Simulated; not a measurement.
# Nb5Pd4P4, PBEsol: a self-consistent calculation at fixed positions

Program: an electronic-structure code (development build), plane waves with its own PAW datasets. The cell matches entry 6000047 of the Crystallography Open Database, at 1.014 times its volume per atom.

## Input

Lengths are in Å, energies in eV and positions fractional. Keys for the starting density, mixing and convergence are left out.

```yaml
crystal:
  lattice:
    - [0.0, 0.0, 3.65364]
    - [5.176241, -5.176241, 1.82682]
    - [5.176241, 5.176241, -1.82682]
  atoms:
    - { symbol: Nb, position: [0.0, 0.0, 0.0] }
    - { symbol: Nb, position: [0.37722, 0.93317, 0.68761] }
    - { symbol: Nb, position: [0.31039, 0.31239, 0.93317] }
    - { symbol: Nb, position: [0.62278, 0.06683, 0.31239] }
    - { symbol: Nb, position: [0.68961, 0.68761, 0.06683] }
    - { symbol: Pd, position: [0.11385, 0.2915, 0.5192] }
    - { symbol: Pd, position: [0.40535, 0.4808, 0.2915] }
    - { symbol: Pd, position: [0.88615, 0.7085, 0.4808] }
    - { symbol: Pd, position: [0.59465, 0.5192, 0.7085] }
    - { symbol: P, position: [0.2434, 0.8174, 0.3042] }
    - { symbol: P, position: [0.0608, 0.6958, 0.8174] }
    - { symbol: P, position: [0.7566, 0.1826, 0.6958] }
    - { symbol: P, position: [0.9392, 0.3042, 0.1826] }
kpoints:
  mp_grid: { grid: [5, 3, 3], shift: [0.5, 0.5, 0.5] }
magnetization:
  spin_polarized: false
scf:
  occupations: { method: gaussian, width: 0.0301 }
  lower_state_search: "off"
hamiltonian:
  pseudopotentials: { kind: paw }
  xc: pbesol
basis:
  ecutwfc: 420
```

## Result

- Free energy: -53074.9552 eV per cell, -4082.6889 eV per atom (its zero depends on the PAW datasets)
- Energy extrapolated to zero smearing: -53074.9526 eV per cell
- Valence electrons: 157
- k-points at the start of the run: 23
- Spin: not polarised

Electrons near each atom are the smooth valence density's integral over a sphere (radii in Å: Nb 1.40, Pd 1.40, P 1.39). The spheres may overlap, only waves up to 11 Å⁻¹ are summed, and the values aren't ionic charges.

| Atom | Electrons |
|---|---|
| Nb 1 | 11.57 |
| Nb 2 | 11.37 |
| Nb 3 | 11.37 |
| Nb 4 | 11.37 |
| Nb 5 | 11.37 |
| Pd 6 | 17.65 |
| Pd 7 | 17.65 |
| Pd 8 | 17.65 |
| Pd 9 | 17.65 |
| P 10 | 5.15 |
| P 11 | 5.15 |
| P 12 | 5.15 |
| P 13 | 5.15 |

Long-wave Fourier components of the smooth valence density, as its integral over the cell times exp(-iG·r), in electrons:

| h k l | d, Å | Re | Im |
|---|---|---|---|
| 0 0 1 | 7.320 | -17.2 | 0.00 |
| 0 1 0 | 7.320 | -17.2 | 0.00 |
| 0 1 -1 | 5.176 | 9.88 | 0.00 |
| 0 1 1 | 5.176 | 9.88 | 0.00 |
| 0 0 2 | 3.660 | 3.28 | 0.00 |
| 0 2 0 | 3.660 | 3.28 | 0.00 |
| 1 0 0 | 3.445 | -6.60 | 0.00 |
| 1 0 -1 | 3.445 | -6.60 | 0.00 |
| 1 1 0 | 3.445 | -6.60 | 0.00 |
| 1 1 -1 | 3.445 | -6.60 | 0.00 |
| 0 1 -2 | 3.274 | 3.98 | 0.00 |
| 0 2 -1 | 3.274 | 13.6 | 0.00 |
| 0 1 2 | 3.274 | 13.6 | 0.00 |
| 0 2 1 | 3.274 | 3.98 | 0.00 |

This state isn't known to be the ground state.
